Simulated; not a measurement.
# F3Mo, revPBE0: a self-consistent calculation at fixed positions

Program: an electronic-structure code (development build), plane waves with its own PAW datasets. The cell is strained, with displaced atoms. It was generated, and needn't be a real material.

## Input

Lengths are in Å, energies in eV and positions fractional. Keys for the starting density, mixing and convergence are left out.

```yaml
crystal:
  lattice:
    - [3.867712, 0.0088, -0.037384]
    - [0.0088, 3.86733, 0.030418]
    - [-0.037384, 0.030418, 3.87338]
  atoms:
    - { symbol: F, position: [0.467881, 0.014274, 0.006363] }
    - { symbol: F, position: [0.026191, 0.483194, 0.971428] }
    - { symbol: F, position: [0.975623, 0.96531, 0.446484] }
    - { symbol: Mo, position: [0.947142, 0.989463, 0.000986], spin: 2.0 }
kpoints:
  mp_grid: { grid: [3, 3, 3], shift: [0, 0, 0] }
magnetization:
  spin_polarized: true
scf:
  occupations: { method: fermi_dirac, width: 0.0524 }
hamiltonian:
  pseudopotentials: { kind: paw }
  xc: revpbe0
basis:
  ecutwfc: 420
```

## Result

The hybrid ran on the mesh above. Its free energy and density were then corrected to a 5×5×5 mesh, by adding the change that a revPBE run showed between the two meshes.

- Free energy: -7389.1570 eV per cell, -1847.2893 eV per atom (its zero depends on the PAW datasets)
- Valence electrons: 35
- k-points at the start of the run: 14
- Spin: collinear
- Total spin moment of the cell: about 3.0 μB

Electrons near each atom are the smooth valence density's integral over a sphere (radii in Å: F 0.96, Mo 1.40). The spheres may overlap, only waves up to 11 Å⁻¹ are summed, and the values aren't ionic charges. The spin moments are the program's own, from other spheres that don't overlap.

| Atom | Electrons | Spin moment, μB |
|---|---|---|
| F 1 | 6.91 | 0.09 |
| F 2 | 6.87 | 0.07 |
| F 3 | 6.96 | 0.10 |
| Mo 4 | 13.82 | 1.24 |

Long-wave Fourier components of the smooth valence density, as the integral over the cell of the density times exp(-iG·r), in electrons:

| h k l | d, Å | Re | Im |
|---|---|---|---|
| 0 0 1 | 3.873 | 15.8 | -1.21 |
| 1 0 0 | 3.867 | 14.9 | 1.75 |
| 0 1 0 | 3.867 | 15.3 | 0.75 |
| 1 0 -1 | 2.763 | 1.33 | 0.30 |
| 0 1 1 | 2.758 | 2.74 | -4.52 |
| 1 1 0 | 2.741 | 0.88 | 4.37 |
| 1 -1 0 | 2.728 | 1.89 | 1.41 |
| 0 1 -1 | 2.715 | 1.76 | 1.25 |
| 1 0 1 | 2.710 | 2.03 | -0.97 |
| 1 -1 -1 | 2.257 | -7.24 | 3.77 |
| 1 1 -1 | 2.240 | -8.32 | 2.39 |
| 1 1 1 | 2.235 | -7.32 | -1.72 |
| 1 -1 1 | 2.204 | -7.83 | -0.53 |
| 0 0 2 | 1.936 | 14.7 | 3.48 |

This state isn't known to be the ground state. The atoms' spin moments are those before the correction to the finer mesh.
